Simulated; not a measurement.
# ReCaBa2O6, PBE +U: a self-consistent calculation at fixed positions

Program: an electronic-structure code (development build), plane waves with its own PAW datasets. The cell is a known structure type with other elements put in, at an estimated volume. It was generated, and needn't be a real material.

## Input

Lengths are in Å, energies in eV and positions fractional. Keys for the starting density, mixing and convergence are left out.

```yaml
crystal:
  lattice:
    - [0.0, 4.2112026, 4.2112026]
    - [4.2112026, 0.0, 4.2112026]
    - [4.2112026, 4.2112026, 0.0]
  atoms:
    - { symbol: Re, position: [0.0, 0.0, 0.0], spin: 1.0 }
    - { symbol: Ca, position: [0.5, 0.5, 0.5] }
    - { symbol: Ba, position: [0.25, 0.25, 0.25] }
    - { symbol: Ba, position: [0.75, 0.75, 0.75] }
    - { symbol: O, position: [0.77070652, 0.22929348, 0.22929348] }
    - { symbol: O, position: [0.22929348, 0.77070652, 0.77070652] }
    - { symbol: O, position: [0.22929348, 0.77070652, 0.22929348] }
    - { symbol: O, position: [0.77070652, 0.22929348, 0.77070652] }
    - { symbol: O, position: [0.22929348, 0.22929348, 0.77070652] }
    - { symbol: O, position: [0.77070652, 0.77070652, 0.22929348] }
kpoints:
  mp_grid: { grid: [4, 4, 4], shift: [0.0, 0.0, 0.0] }
magnetization:
  spin_polarized: true
scf:
  occupations: { method: fermi_dirac }
hamiltonian:
  pseudopotentials: { kind: paw }
  xc: pbe
  hubbard:
    projectors: all-electron-ortho-atomic
    sites: [{ species: Re, l: d, u_eff: 1.18 }]
basis:
  ecutwfc: 420
```

## Result

- Free energy: -27997.7870 eV per cell, -2799.7787 eV per atom (its zero depends on the PAW datasets)
- Energy extrapolated to zero smearing: -27997.7300 eV per cell
- Valence electrons: 81
- k-points at the start of the run: 8
- Spin: collinear
- Total spin moment of the cell: about -0.9 μB

Electrons near each atom are the smooth valence density's integral over a sphere (radii in Å: Re 1.40, Ca 1.40, Ba 1.40, O 0.95). The spheres may overlap, only waves up to 11 Å⁻¹ are summed, and the values aren't ionic charges. The spin moments are the program's own, from other spheres that don't overlap.

| Atom | Electrons | Spin moment, μB |
|---|---|---|
| Re 1 | 14.58 | -0.42 |
| Ca 2 | 8.80 | -0.01 |
| Ba 3 | 7.35 | -0.01 |
| Ba 4 | 7.35 | -0.01 |
| O 5 | 5.71 | -0.01 |
| O 6 | 5.71 | -0.01 |
| O 7 | 5.71 | -0.01 |
| O 8 | 5.71 | -0.01 |
| O 9 | 5.71 | -0.01 |
| O 10 | 5.71 | -0.01 |

Eigenvalues of the Hubbard occupation matrices (spin up; spin down):

- Re 1 5d: 0.39 0.39 0.39 0.42 0.42; 0.43 0.43 0.61 0.61 0.61

Long-wave Fourier components of the smooth valence density, as the integral over the cell of the density times exp(-iG·r), in electrons:

| h k l | d, Å | Re | Im |
|---|---|---|---|
| 0 0 1 | 4.863 | 7.94 | 0.00 |
| 0 1 0 | 4.863 | 7.94 | 0.00 |
| 1 0 0 | 4.863 | 7.94 | 0.00 |
| 1 1 1 | 4.863 | 7.94 | 0.00 |
| 0 1 1 | 4.211 | 17.6 | 0.00 |
| 1 0 1 | 4.211 | 17.6 | 0.00 |
| 1 1 0 | 4.211 | 17.6 | 0.00 |
| 0 1 -1 | 2.978 | 11.9 | 0.00 |
| 1 0 -1 | 2.978 | 11.9 | 0.00 |
| 1 1 2 | 2.978 | 11.9 | 0.00 |
| 1 2 1 | 2.978 | 11.9 | 0.00 |
| 1 -1 0 | 2.978 | 11.9 | 0.00 |
| 2 1 1 | 2.978 | 11.9 | 0.00 |
| 0 1 2 | 2.539 | 0.73 | 0.00 |

This state isn't known to be the ground state.
